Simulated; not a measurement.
# F6CdRh, PBE: a self-consistent calculation at fixed positions

Program: an electronic-structure code (development build), plane waves with its own PAW datasets. The cell is a known structure type with other elements put in, then strained and with its atoms displaced. It was generated, and needn't be a real material.

## Input

Lengths are in Å, energies in eV and positions fractional. Keys for the starting density, mixing and convergence are left out.

```yaml
crystal:
  lattice:
    - [5.078331, -0.051922, -0.010901]
    - [-2.584132, 4.344102, 0.025362]
    - [-2.564537, 1.487239, 4.791033]
  atoms:
    - { symbol: F, position: [0.302073, 0.0984, 0.819955] }
    - { symbol: F, position: [0.891539, 0.392274, 0.730717] }
    - { symbol: F, position: [0.602281, 0.740599, 0.779038] }
    - { symbol: F, position: [0.728826, 0.90149, 0.232579] }
    - { symbol: F, position: [0.096008, 0.669436, 0.177216] }
    - { symbol: F, position: [0.384626, 0.296228, 0.197125] }
    - { symbol: Cd, position: [0.542967, 0.505995, 0.53349] }
    - { symbol: Rh, position: [0.054768, 0.986981, 0.018389] }
kpoints:
  mp_grid: { grid: [4, 5, 4], shift: [0.0, 0.0, 0.0] }
magnetization:
  spin_polarized: false
scf:
  occupations: { method: fermi_dirac }
  lower_state_search: "off"
hamiltonian:
  pseudopotentials: { kind: paw }
  xc: pbe
basis:
  ecutwfc: 420
```

## Result

- Free energy: -19498.8205 eV per cell, -2437.3526 eV per atom (its zero depends on the PAW datasets)
- Energy extrapolated to zero smearing: -19498.7197 eV per cell
- Valence electrons: 79
- k-points at the start of the run: 42
- Spin: not polarised

Electrons near each atom are the smooth valence density's integral over a sphere (radii in Å: F 0.96, Cd 1.40, Rh 1.40). The spheres may overlap, only waves up to 11 Å⁻¹ are summed, and the values aren't ionic charges.

| Atom | Electrons |
|---|---|
| F 1 | 6.82 |
| F 2 | 6.79 |
| F 3 | 6.69 |
| F 4 | 6.69 |
| F 5 | 7.18 |
| F 6 | 6.72 |
| Cd 7 | 19.30 |
| Rh 8 | 18.37 |

Long-wave Fourier components of the smooth valence density, as its integral over the cell times exp(-iG·r), in electrons:

| h k l | d, Å | Re | Im |
|---|---|---|---|
| 0 0 1 | 4.779 | 5.89 | 2.32 |
| 1 -1 -1 | 4.231 | -2.51 | -3.24 |
| 1 0 0 | 4.153 | -5.82 | 0.39 |
| 0 1 0 | 4.124 | -2.91 | 3.37 |
| 1 -1 0 | 3.746 | 27.9 | -10.0 |
| 0 1 1 | 3.713 | 31.5 | -4.56 |
| 1 0 -1 | 3.710 | 28.0 | -6.81 |
| 1 -1 -2 | 2.794 | 20.2 | -5.03 |
| 1 0 1 | 2.764 | 15.9 | -15.0 |
| 0 1 -1 | 2.745 | 19.9 | 5.97 |
| 2 -1 -1 | 2.539 | 6.30 | -8.95 |
| 1 -2 -1 | 2.526 | 2.94 | -5.90 |
| 1 1 0 | 2.482 | 7.25 | -4.74 |
| 0 1 2 | 2.399 | -1.00 | 7.90 |

This state isn't known to be the ground state.
